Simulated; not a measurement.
# Rh3Th, PBE: a self-consistent calculation at fixed positions

Program: an electronic-structure code (development build), plane waves with its own PAW datasets. The cell matches entry 1538275 of the Crystallography Open Database, at 1.042 times its volume per atom.

## Input

Lengths are in Å, energies in eV and positions fractional. Keys for the starting density, mixing and convergence are left out.

```yaml
crystal:
  lattice:
    - [4.23094082, 0.0, 0.0]
    - [0.0, 4.23094082, 0.0]
    - [0.0, 0.0, 4.23094082]
  atoms:
    - { symbol: Rh, position: [0.0, 0.5, 0.5], spin: 1, spin_axis: [0.50698, -0.62386, 0.59479] }
    - { symbol: Rh, position: [0.5, 0.0, 0.5], spin: 1, spin_axis: [0.57684, 0.31061, 0.7555] }
    - { symbol: Rh, position: [0.5, 0.5, 0.0], spin: 1, spin_axis: [0.4498, 0.16657, -0.87746] }
    - { symbol: Th, position: [0.0, 0.0, 0.0] }
kpoints:
  mp_grid: { grid: [4, 4, 4], shift: [0.0, 0.0, 0.0] }
magnetization:
  noncollinear: true
  spin_orbit: false
scf:
  occupations: { method: gaussian, width: 0.0574 }
hamiltonian:
  pseudopotentials: { kind: paw }
  xc: pbe
basis:
  ecutwfc: 420
```

## Result

- Free energy: -32444.9665 eV per cell, -8111.2416 eV per atom (its zero depends on the PAW datasets)
- Energy extrapolated to zero smearing: -32444.9649 eV per cell
- Valence electrons: 63
- k-points at the start of the run: 27
- Spin: spinor wavefunctions, with every site's spin moment under 0.01 μB

Electrons near each atom are the smooth valence density's integral over a sphere (radii in Å: Rh 1.40, Th 1.40). The spheres may overlap, only waves up to 11 Å⁻¹ are summed, and the values aren't ionic charges.

| Atom | Electrons |
|---|---|
| Rh 1 | 16.17 |
| Rh 2 | 16.17 |
| Rh 3 | 16.17 |
| Th 4 | 8.70 |

Long-wave Fourier components of the smooth valence density, as its integral over the cell times exp(-iG·r), in electrons:

| h k l | d, Å | Re | Im |
|---|---|---|---|
| 0 0 1 | 4.231 | -6.79 | 0.00 |
| 0 1 0 | 4.231 | -6.79 | 0.00 |
| 1 0 0 | 4.231 | -6.79 | 0.00 |
| 0 1 1 | 2.992 | -6.88 | 0.00 |
| 0 1 -1 | 2.992 | -6.88 | 0.00 |
| 1 0 1 | 2.992 | -6.88 | 0.00 |
| 1 0 -1 | 2.992 | -6.88 | 0.00 |
| 1 1 0 | 2.992 | -6.88 | 0.00 |
| 1 -1 0 | 2.992 | -6.88 | 0.00 |
| 1 1 1 | 2.443 | 28.4 | 0.00 |
| 1 1 -1 | 2.443 | 28.4 | 0.00 |
| 1 -1 1 | 2.443 | 28.4 | 0.00 |
| 1 -1 -1 | 2.443 | 28.4 | 0.00 |
| 0 0 2 | 2.115 | 23.1 | 0.00 |

This state isn't known to be the ground state.
